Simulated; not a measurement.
# Sr2Pd4, HSE06: a self-consistent calculation at fixed positions

Program: an electronic-structure code (development build), plane waves with its own PAW datasets. The cell is strained, with displaced atoms. It was generated, and needn't be a real material.

## Input

Lengths are in Å, energies in eV and positions fractional. Keys for the starting density, mixing and convergence are left out.

```yaml
crystal:
  lattice:
    - [-0.008118, 3.987116, 3.970486]
    - [3.99456, -0.016669, 3.979037]
    - [3.990518, 3.991625, -0.012627]
  atoms:
    - { symbol: Sr, position: [0.042651, 0.976337, 0.991047] }
    - { symbol: Sr, position: [0.255033, 0.251018, 0.253497] }
    - { symbol: Pd, position: [0.58544, 0.591854, 0.628868], spin: 1.0 }
    - { symbol: Pd, position: [0.148968, 0.599067, 0.584404], spin: 1.0 }
    - { symbol: Pd, position: [0.582236, 0.662067, 0.133084], spin: 1.0 }
    - { symbol: Pd, position: [0.587021, 0.120906, 0.663487], spin: 1.0 }
kpoints:
  mp_grid: { grid: [2, 2, 2], shift: [0, 0, 0] }
magnetization:
  spin_polarized: true
scf:
  occupations: { method: fermi_dirac }
hamiltonian:
  pseudopotentials: { kind: paw }
  xc: hse06
basis:
  ecutwfc: 420
```

## Result

The hybrid ran on the mesh above. Its free energy and density were then corrected to a 4×4×4 mesh, by adding the change that a PBE run showed between the two meshes.

- Free energy: -34998.1165 eV per cell, -5833.0194 eV per atom (its zero depends on the PAW datasets)
- Valence electrons: 92
- k-points at the start of the run: 8
- Spin: collinear, with every site's spin moment under 0.01 μB

Electrons near each atom are the smooth valence density's integral over a sphere (radii in Å: Sr 1.40, Pd 1.40). The spheres may overlap, only waves up to 11 Å⁻¹ are summed, and the values aren't ionic charges.

| Atom | Electrons |
|---|---|
| Sr 1 | 8.09 |
| Sr 2 | 8.09 |
| Pd 3 | 17.39 |
| Pd 4 | 17.42 |
| Pd 5 | 17.40 |
| Pd 6 | 17.38 |

Long-wave Fourier components of the smooth valence density, as its integral over the cell times exp(-iG·r), in electrons:

| h k l | d, Å | Re | Im |
|---|---|---|---|
| 0 1 0 | 4.620 | -15.0 | 13.5 |
| 0 0 1 | 4.614 | -14.3 | 13.7 |
| 1 0 0 | 4.607 | -23.4 | 2.15 |
| 1 1 1 | 4.595 | -16.0 | -13.8 |
| 1 0 1 | 3.998 | -1.61 | -1.01 |
| 0 1 1 | 3.997 | 15.1 | 1.97 |
| 1 1 0 | 3.981 | 2.77 | 0.46 |
| 1 -1 0 | 2.831 | 7.52 | 5.05 |
| 0 1 -1 | 2.828 | 8.71 | 1.08 |
| 1 1 2 | 2.822 | 7.62 | -0.92 |
| 1 0 -1 | 2.822 | 8.02 | 7.63 |
| 1 2 1 | 2.819 | 9.25 | -5.20 |
| 2 1 1 | 2.813 | 10.0 | -4.41 |
| 1 -1 1 | 2.415 | 18.1 | -15.2 |

This state isn't known to be the ground state.
